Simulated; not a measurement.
# Gd2Zn2, a composed functional with spin-orbit coupling: a self-consistent calculation at fixed positions

Program: an electronic-structure code (development build), plane waves with its own PAW datasets. The cell matches entry 1522091 of the Crystallography Open Database, at 0.963 times its volume per atom.

## Input

Lengths are in Å, energies in eV and positions fractional. Keys for the starting density, mixing and convergence are left out.

```yaml
crystal:
  lattice:
    - [3.57227476, 0.0, 3.57227476]
    - [0.0, 3.57227476, 0.0]
    - [3.57227476, 0.0, -3.57227476]
  atoms:
    - { symbol: Gd, position: [0.0, 0.0, 0.0], spin: 7, spin_axis: [0.70711, 0.0, -0.70711] }
    - { symbol: Gd, position: [0.5, 0.0, 0.5], spin: 7, spin_axis: [0.70711, 0.0, -0.70711] }
    - { symbol: Zn, position: [0.0, 0.5, 0.5] }
    - { symbol: Zn, position: [0.5, 0.5, 0.0] }
kpoints:
  mp_grid: { grid: [4, 5, 4], shift: [0.5, 0.0, 0.5] }
magnetization:
  noncollinear: true
  spin_orbit: true
scf:
  occupations: { method: gaussian, width: 0.2604 }
hamiltonian:
  pseudopotentials: { kind: paw_fr }
  xc:
    exchange: { pbe: { weight: 1.0, kappa: 1.254, mu: 0.2121 } }
    correlation: { pbe: 1.0 }
basis:
  ecutwfc: 420
```

## Result

- Free energy: -25322.5095 eV per cell, -6330.6274 eV per atom (its zero depends on the PAW datasets)
- Energy extrapolated to zero smearing: -25322.4386 eV per cell
- Valence electrons: 60
- k-points at the start of the run: 12
- Spin: spinor wavefunctions
- Total spin moment of the cell: about (10.5, 0.0, -10.5) μB

Electrons near each atom are the smooth valence density's integral over a sphere (radii in Å: Gd 1.40, Zn 1.40). The spheres may overlap, only waves up to 11 Å⁻¹ are summed, and the values aren't ionic charges. The spin moments are the program's own, under a smooth weight round each atom that overlaps its neighbours', so an atom can show some of a neighbour's spin and they needn't add up to the total.

| Atom | Electrons | Spin moment (x, y, z), μB |
|---|---|---|
| Gd 1 | 15.81 | 4.75, 0.00, -4.75 |
| Gd 2 | 15.81 | 4.75, 0.00, -4.75 |
| Zn 3 | 11.24 | 0.02, 0.00, -0.02 |
| Zn 4 | 11.24 | 0.02, 0.00, -0.02 |

Long-wave Fourier components of the smooth valence density, as its integral over the cell times exp(-iG·r), in electrons:

| h k l | d, Å | Re | Im |
|---|---|---|---|
| 0 1 0 | 3.572 | 5.29 | 0.00 |
| 1 0 1 | 3.572 | 5.29 | 0.00 |
| 1 0 -1 | 3.572 | 5.29 | 0.00 |
| 0 0 2 | 2.526 | 32.7 | 0.00 |
| 1 1 1 | 2.526 | 32.7 | 0.00 |
| 1 1 -1 | 2.526 | 32.7 | 0.00 |
| 1 -1 1 | 2.526 | 32.7 | 0.00 |
| 1 -1 -1 | 2.526 | 32.7 | 0.00 |
| 2 0 0 | 2.526 | 32.7 | 0.00 |
| 0 1 2 | 2.062 | 0.86 | 0.00 |
| 0 1 -2 | 2.062 | 0.86 | 0.00 |
| 2 1 0 | 2.062 | 0.86 | 0.00 |
| 2 -1 0 | 2.062 | 0.86 | 0.00 |
| 0 2 0 | 1.786 | 22.3 | 0.00 |

This state isn't known to be the ground state.
